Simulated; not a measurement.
# Co2B6V2, r2SCAN: a self-consistent calculation at fixed positions

Program: an electronic-structure code (development build), plane waves with its own PAW datasets. The cell matches entry 1510897 of the Crystallography Open Database, at 0.970 times its volume per atom.

## Input

Lengths are in Å, energies in eV and positions fractional. Keys for the starting density, mixing and convergence are left out.

```yaml
crystal:
  lattice:
    - [3.009488, 0.0, 0.0]
    - [1.504744, -8.686926, 0.0]
    - [0.0, 0.0, -2.95009]
  atoms:
    - { symbol: Co, position: [0.205, 0.59, 0.75] }
    - { symbol: Co, position: [0.795, 0.41, 0.25] }
    - { symbol: B, position: [0.653, 0.694, 0.75] }
    - { symbol: B, position: [0.347, 0.306, 0.25] }
    - { symbol: V, position: [0.928, 0.144, 0.75] }
    - { symbol: V, position: [0.072, 0.856, 0.25] }
    - { symbol: B, position: [0.326, 0.348, 0.75] }
    - { symbol: B, position: [0.674, 0.652, 0.25] }
    - { symbol: B, position: [0.525, 0.95, 0.75] }
    - { symbol: B, position: [0.475, 0.05, 0.25] }
kpoints:
  mp_grid: { grid: [6, 2, 6], shift: [0.0, 0.5, 0.5] }
magnetization:
  spin_polarized: false
scf:
  occupations: { method: fermi_dirac }
  lower_state_search: "off"
hamiltonian:
  pseudopotentials: { kind: paw }
  xc: r2scan
basis:
  ecutwfc: 500
```

## Result

- Free energy: -17038.0768 eV per cell, -1703.8077 eV per atom (its zero depends on the PAW datasets)
- Energy extrapolated to zero smearing: -17038.0029 eV per cell
- Valence electrons: 78
- k-points at the start of the run: 18
- Spin: not polarised

Electrons near each atom are the smooth valence density's integral over a sphere (radii in Å: Co 1.39, B 1.15, V 1.40). The spheres may overlap, only waves up to 11 Å⁻¹ are summed, and the values aren't ionic charges.

| Atom | Electrons |
|---|---|
| Co 1 | 18.14 |
| Co 2 | 18.14 |
| B 3 | 4.37 |
| B 4 | 4.37 |
| V 5 | 12.78 |
| V 6 | 12.78 |
| B 7 | 3.84 |
| B 8 | 3.84 |
| B 9 | 3.47 |
| B 10 | 3.47 |

Long-wave Fourier components of the smooth valence density, as its integral over the cell times exp(-iG·r), in electrons:

| h k l | d, Å | Re | Im |
|---|---|---|---|
| 0 1 0 | 8.687 | -12.3 | 0.00 |
| 0 2 0 | 4.343 | 6.35 | 0.00 |
| 1 0 0 | 2.965 | 16.3 | 0.00 |
| 1 1 0 | 2.965 | 16.3 | 0.00 |
| 0 3 0 | 2.896 | -4.87 | 0.00 |
| 0 1 1 | 2.793 | -1.78 | 0.00 |
| 0 1 -1 | 2.793 | 1.78 | 0.00 |
| 1 2 0 | 2.670 | -11.9 | 0.00 |
| 1 -1 0 | 2.670 | -11.9 | 0.00 |
| 0 2 1 | 2.440 | 32.2 | 0.00 |
| 0 2 -1 | 2.440 | -32.2 | 0.00 |
| 1 3 0 | 2.275 | 10.2 | 0.00 |
| 1 -2 0 | 2.275 | 10.2 | 0.00 |
| 0 4 0 | 2.172 | -24.8 | 0.00 |

This state isn't known to be the ground state.
